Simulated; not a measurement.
# O6Ba2MoCo, LDA: a self-consistent calculation at fixed positions

Program: an electronic-structure code (development build), plane waves with its own PAW datasets. The cell is a known structure type with other elements put in, then strained and with its atoms displaced. It was generated, and needn't be a real material.

## Input

Lengths are in Å, energies in eV and positions fractional. Keys for the starting density, mixing and convergence are left out.

```yaml
crystal:
  lattice:
    - [0.121678, 3.971042, 4.196212]
    - [4.152037, 0.168752, 4.149139]
    - [4.298943, 4.070875, 0.021846]
  atoms:
    - { symbol: O, position: [0.739775, 0.26012, 0.264635] }
    - { symbol: O, position: [0.256101, 0.745305, 0.263346] }
    - { symbol: O, position: [0.255409, 0.739638, 0.743777] }
    - { symbol: O, position: [0.735768, 0.259929, 0.742196] }
    - { symbol: O, position: [0.272891, 0.256362, 0.736309] }
    - { symbol: O, position: [0.734338, 0.738216, 0.265046] }
    - { symbol: Ba, position: [0.245864, 0.254196, 0.246813] }
    - { symbol: Ba, position: [0.74554, 0.758387, 0.745942] }
    - { symbol: Mo, position: [0.498774, 0.496673, 0.508814] }
    - { symbol: Co, position: [0.9975, 0.9936, 0.997112] }
kpoints:
  mp_grid: { grid: [4, 4, 4], shift: [0.0, 0.5, 0.5] }
magnetization:
  spin_polarized: false
scf:
  occupations: { method: fermi_dirac, width: 0.0693 }
hamiltonian:
  pseudopotentials: { kind: paw }
  xc: lda
basis:
  ecutwfc: 420
```

## Result

- Free energy: -24803.0495 eV per cell, -2480.3050 eV per atom (its zero depends on the PAW datasets)
- Energy extrapolated to zero smearing: -24803.0181 eV per cell
- Valence electrons: 87
- k-points at the start of the run: 32
- Spin: not polarised

Electrons near each atom are the smooth valence density's integral over a sphere (radii in Å: O 0.95, Ba 1.40, Mo 1.40, Co 1.39). The spheres may overlap, only waves up to 11 Å⁻¹ are summed, and the values aren't ionic charges.

| Atom | Electrons |
|---|---|
| O 1 | 5.61 |
| O 2 | 5.65 |
| O 3 | 5.63 |
| O 4 | 5.70 |
| O 5 | 5.64 |
| O 6 | 5.62 |
| Ba 7 | 7.38 |
| Ba 8 | 7.38 |
| Mo 9 | 13.60 |
| Co 10 | 16.49 |

Long-wave Fourier components of the smooth valence density, as its integral over the cell times exp(-iG·r), in electrons:

| h k l | d, Å | Re | Im |
|---|---|---|---|
| 1 1 1 | 4.838 | 1.31 | 1.37 |
| 0 0 1 | 4.801 | 1.80 | 0.84 |
| 1 0 0 | 4.643 | 1.76 | 0.15 |
| 0 1 0 | 4.572 | 2.68 | 0.38 |
| 1 1 0 | 4.161 | 23.5 | 1.53 |
| 0 1 1 | 4.158 | 23.4 | 0.73 |
| 1 0 1 | 3.930 | 23.4 | -0.96 |
| 1 1 2 | 2.955 | 17.7 | 1.19 |
| 1 0 -1 | 2.951 | 17.7 | 0.64 |
| 1 2 1 | 2.931 | 17.4 | 0.99 |
| 2 1 1 | 2.882 | 17.3 | 1.37 |
| 0 1 -1 | 2.833 | 16.8 | 0.48 |
| 1 -1 0 | 2.766 | 16.3 | -0.82 |
| 0 1 2 | 2.543 | 5.03 | 1.39 |

This state isn't known to be the ground state.
